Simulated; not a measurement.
# Br6TeK2, r2SCAN with spin-orbit coupling: a self-consistent calculation at fixed positions

Program: an electronic-structure code (development build), plane waves with its own PAW datasets. The cell is strained, with displaced atoms. It was generated, and needn't be a real material.

## Input

Lengths are in Å, energies in eV and positions fractional. Keys for the starting density, mixing and convergence are left out.

```yaml
crystal:
  lattice:
    - [-0.054988, 5.331851, 5.339044]
    - [5.264625, -0.014112, 5.298168]
    - [5.28392, 5.31027, -0.033407]
  atoms:
    - { symbol: Br, position: [0.723306, 0.27348, 0.238495] }
    - { symbol: Br, position: [0.267934, 0.764969, 0.218357] }
    - { symbol: Br, position: [0.234097, 0.745139, 0.79529] }
    - { symbol: Br, position: [0.787146, 0.250049, 0.714595] }
    - { symbol: Br, position: [0.284185, 0.245913, 0.740757] }
    - { symbol: Br, position: [0.744422, 0.738592, 0.235642] }
    - { symbol: Te, position: [0.989799, 0.017291, 0.012497] }
    - { symbol: K, position: [0.269799, 0.252127, 0.21977] }
    - { symbol: K, position: [0.73406, 0.766696, 0.753049] }
kpoints:
  mp_grid: { grid: [3, 3, 3], shift: [0.0, 0.5, 0.0] }
magnetization:
  noncollinear: true
  spin_orbit: true
scf:
  occupations: { method: fermi_dirac }
hamiltonian:
  pseudopotentials: { kind: paw_fr }
  xc: r2scan
basis:
  ecutwfc: 500
```

## Result

- Free energy: -26813.6496 eV per cell, -2979.2944 eV per atom (its zero depends on the PAW datasets)
- Energy extrapolated to zero smearing: -26813.6495 eV per cell
- Valence electrons: 76
- k-points at the start of the run: 14
- Spin: spinor wavefunctions, with every site's spin moment under 0.01 μB

Electrons near each atom are the smooth valence density's integral over a sphere (radii in Å: Br 1.40, Te 1.40, K 1.40). The spheres may overlap, only waves up to 11 Å⁻¹ are summed, and the values aren't ionic charges.

| Atom | Electrons |
|---|---|
| Br 1 | 6.12 |
| Br 2 | 6.12 |
| Br 3 | 6.13 |
| Br 4 | 6.08 |
| Br 5 | 6.05 |
| Br 6 | 6.05 |
| Te 7 | 13.89 |
| K 8 | 7.78 |
| K 9 | 7.78 |

Long-wave Fourier components of the smooth valence density, as its integral over the cell times exp(-iG·r), in electrons:

| h k l | d, Å | Re | Im |
|---|---|---|---|
| 1 0 0 | 6.190 | 10.7 | 0.80 |
| 0 0 1 | 6.157 | 17.1 | -1.06 |
| 0 1 0 | 6.127 | 13.4 | -1.45 |
| 1 1 1 | 6.105 | 12.4 | -1.67 |
| 1 1 0 | 5.335 | 9.21 | -0.66 |
| 1 0 1 | 5.328 | 9.10 | -1.50 |
| 0 1 1 | 5.301 | 9.28 | 2.02 |
| 1 0 -1 | 3.787 | 14.0 | -3.14 |
| 2 1 1 | 3.772 | 14.9 | 2.12 |
| 1 -1 0 | 3.771 | 14.4 | 0.82 |
| 0 1 -1 | 3.767 | 14.4 | 0.59 |
| 1 1 2 | 3.745 | 14.6 | -0.74 |
| 1 2 1 | 3.734 | 14.4 | -3.43 |
| 2 1 0 | 3.230 | 14.0 | -0.33 |

This state isn't known to be the ground state.
